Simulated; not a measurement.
# Ti2Si2Nb, PBE: a self-consistent calculation at fixed positions

Program: an electronic-structure code (development build), plane waves with its own PAW datasets. The cell is a known structure type with other elements put in, then strained and with its atoms displaced. It was generated, and needn't be a real material.

## Input

Lengths are in Å, energies in eV and positions fractional. Keys for the starting density, mixing and convergence are left out.

```yaml
crystal:
  lattice:
    - [-0.054988, 3.879408, 0.034291]
    - [3.875029, -0.054988, 0.032825]
    - [1.867331, 1.867615, -5.065779]
  atoms:
    - { symbol: Ti, position: [0.738328, 0.256581, 0.503555], spin: 1, spin_axis: [0.96086, -0.16164, -0.225] }
    - { symbol: Ti, position: [0.269408, 0.731144, 0.492998], spin: 1, spin_axis: [-0.81543, 0.11195, 0.56792] }
    - { symbol: Si, position: [0.362976, 0.380704, 0.246371] }
    - { symbol: Si, position: [0.594036, 0.620695, 0.766653] }
    - { symbol: Nb, position: [0.02001, 0.982356, 0.002601], spin: 1, spin_axis: [-0.39435, 0.84798, -0.35416] }
kpoints:
  mp_grid: { grid: [5, 5, 4], shift: [0.0, 0.0, 0.0] }
magnetization:
  noncollinear: true
  spin_orbit: false
scf:
  occupations: { method: fermi_dirac }
hamiltonian:
  pseudopotentials: { kind: paw }
  xc: pbe
basis:
  ecutwfc: 420
```

## Result

- Free energy: -10823.3248 eV per cell, -2164.6650 eV per atom (its zero depends on the PAW datasets)
- Energy extrapolated to zero smearing: -10823.2766 eV per cell
- Valence electrons: 45
- k-points at the start of the run: 100
- Spin: spinor wavefunctions, with every site's spin moment under 0.01 μB

Electrons near each atom are the smooth valence density's integral over a sphere (radii in Å: Ti 1.40, Si 1.40, Nb 1.40). The spheres may overlap, only waves up to 11 Å⁻¹ are summed, and the values aren't ionic charges.

| Atom | Electrons |
|---|---|
| Ti 1 | 11.58 |
| Ti 2 | 11.63 |
| Si 3 | 4.05 |
| Si 4 | 3.96 |
| Nb 5 | 11.04 |

Long-wave Fourier components of the smooth valence density, as its integral over the cell times exp(-iG·r), in electrons:

| h k l | d, Å | Re | Im |
|---|---|---|---|
| 0 0 1 | 5.098 | -9.50 | -0.40 |
| 1 0 0 | 3.646 | 3.85 | -1.37 |
| 0 1 0 | 3.642 | 4.22 | 0.88 |
| 1 0 1 | 3.603 | 6.73 | -1.41 |
| 0 1 1 | 3.600 | 7.51 | 0.98 |
| 1 -1 0 | 2.780 | -5.80 | -0.34 |
| 1 1 1 | 2.702 | -5.91 | -0.39 |
| 1 0 -1 | 2.579 | 8.06 | -0.49 |
| 0 1 -1 | 2.577 | 6.99 | 0.74 |
| 0 0 2 | 2.549 | 16.8 | 0.23 |
| 1 0 2 | 2.534 | 5.74 | -0.79 |
| 0 1 2 | 2.533 | 4.32 | 0.22 |
| 1 -1 -1 | 2.442 | 16.9 | -2.01 |
| 1 -1 1 | 2.441 | 16.9 | -1.94 |

This state isn't known to be the ground state.
